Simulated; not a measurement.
# MgB, r2SCAN: a self-consistent calculation at fixed positions

Program: an electronic-structure code (development build), plane waves with its own PAW datasets. The cell is a known structure type with other elements put in, at an estimated volume. It was generated, and needn't be a real material.

## Input

Lengths are in Å, energies in eV and positions fractional. Keys for the starting density, mixing and convergence are left out.

```yaml
crystal:
  lattice:
    - [0.0, 2.156596, 2.156596]
    - [2.156596, 0.0, 2.156596]
    - [2.156596, 2.156596, 0.0]
  atoms:
    - { symbol: Mg, position: [0.5, 0.5, 0.5] }
    - { symbol: B, position: [0.0, 0.0, 0.0] }
kpoints:
  mp_grid: { grid: [7, 7, 7], shift: [0.0, 0.0, 0.0] }
magnetization:
  spin_polarized: false
scf:
  occupations: { method: methfessel_paxton, width: 0.0811 }
  lower_state_search: "off"
hamiltonian:
  pseudopotentials: { kind: paw }
  xc: r2scan
basis:
  ecutwfc: 500
```

## Result

- Free energy: -2079.5800 eV per cell, -1039.7900 eV per atom (its zero depends on the PAW datasets)
- Energy extrapolated to zero smearing: -2079.5793 eV per cell
- Valence electrons: 13
- k-points at the start of the run: 20
- Spin: not polarised

Electrons near each atom are the smooth valence density's integral over a sphere (radii in Å: Mg 1.40, B 1.15). The spheres may overlap, only waves up to 11 Å⁻¹ are summed, and the values aren't ionic charges.

| Atom | Electrons |
|---|---|
| Mg 1 | 9.98 |
| B 2 | 2.75 |

Long-wave Fourier components of the smooth valence density, as its integral over the cell times exp(-iG·r), in electrons:

| h k l | d, Å | Re | Im |
|---|---|---|---|
| 0 0 1 | 2.490 | -5.55 | 0.00 |
| 0 1 0 | 2.490 | -5.55 | 0.00 |
| 1 0 0 | 2.490 | -5.55 | 0.00 |
| 1 1 1 | 2.490 | -5.55 | 0.00 |
| 0 1 1 | 2.157 | 6.60 | 0.00 |
| 1 0 1 | 2.157 | 6.60 | 0.00 |
| 1 1 0 | 2.157 | 6.60 | 0.00 |
| 0 1 -1 | 1.525 | 4.72 | 0.00 |
| 1 0 -1 | 1.525 | 4.72 | 0.00 |
| 1 1 2 | 1.525 | 4.72 | 0.00 |
| 1 2 1 | 1.525 | 4.72 | 0.00 |
| 1 -1 0 | 1.525 | 4.72 | 0.00 |
| 2 1 1 | 1.525 | 4.72 | 0.00 |
| 0 1 2 | 1.300 | -3.91 | 0.00 |

This state isn't known to be the ground state.
